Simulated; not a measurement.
# LuAs3, r2SCAN: a self-consistent calculation at fixed positions

Program: an electronic-structure code (development build), plane waves with its own PAW datasets. The cell is a known structure type with other elements put in, at an estimated volume, with no exact symmetry. It was generated, and needn't be a real material.

## Input

Lengths are in Å, energies in eV and positions fractional. Keys for the starting density, mixing and convergence are left out.

```yaml
crystal:
  lattice:
    - [4.43473042, 0.00989556, -0.01393825]
    - [0.00989556, 4.40968441, -0.00600921]
    - [-0.01393825, -0.00600921, 4.42528156]
  atoms:
    - { symbol: Lu, position: [0.008441, 0.980366, 0.97241] }
    - { symbol: As, position: [0.00429, 0.491711, 0.497137] }
    - { symbol: As, position: [0.516651, 0.036732, 0.522508] }
    - { symbol: As, position: [0.502517, 0.50743, 0.98033] }
kpoints:
  mp_grid: { grid: [4, 4, 4], shift: [0.0, 0.0, 0.0] }
magnetization:
  spin_polarized: false
scf:
  occupations: { method: fermi_dirac }
  lower_state_search: "off"
hamiltonian:
  pseudopotentials: { kind: paw }
  xc: r2scan
basis:
  ecutwfc: 500
```

## Result

- Free energy: -29338.7946 eV per cell, -7334.6986 eV per atom (its zero depends on the PAW datasets)
- Energy extrapolated to zero smearing: -29338.7632 eV per cell
- Valence electrons: 70
- k-points at the start of the run: 36
- Spin: not polarised

Electrons near each atom are the smooth valence density's integral over a sphere (radii in Å: Lu 1.40, As 1.40). The spheres may overlap, only waves up to 11 Å⁻¹ are summed, and the values aren't ionic charges.

| Atom | Electrons |
|---|---|
| Lu 1 | 22.75 |
| As 2 | 13.91 |
| As 3 | 13.89 |
| As 4 | 13.91 |

Long-wave Fourier components of the smooth valence density, as its integral over the cell times exp(-iG·r), in electrons:

| h k l | d, Å | Re | Im |
|---|---|---|---|
| 1 0 0 | 4.435 | 8.22 | 0.06 |
| 0 0 1 | 4.425 | 7.90 | 6.56 |
| 0 1 0 | 4.410 | 7.71 | -0.31 |
| 1 0 -1 | 3.142 | 6.83 | -1.70 |
| 1 1 0 | 3.134 | 7.67 | 3.74 |
| 0 1 -1 | 3.128 | 7.32 | 2.10 |
| 1 0 1 | 3.123 | 6.76 | -1.37 |
| 1 -1 0 | 3.120 | 6.98 | -3.24 |
| 0 1 1 | 3.119 | 7.08 | 8.84 |
| 1 1 -1 | 2.565 | 41.9 | -4.90 |
| 1 -1 -1 | 2.553 | 40.8 | -4.65 |
| 1 1 1 | 2.550 | 40.6 | 0.59 |
| 1 -1 1 | 2.547 | 41.9 | 0.64 |
| 2 0 0 | 2.217 | 37.2 | -3.77 |

This state isn't known to be the ground state.
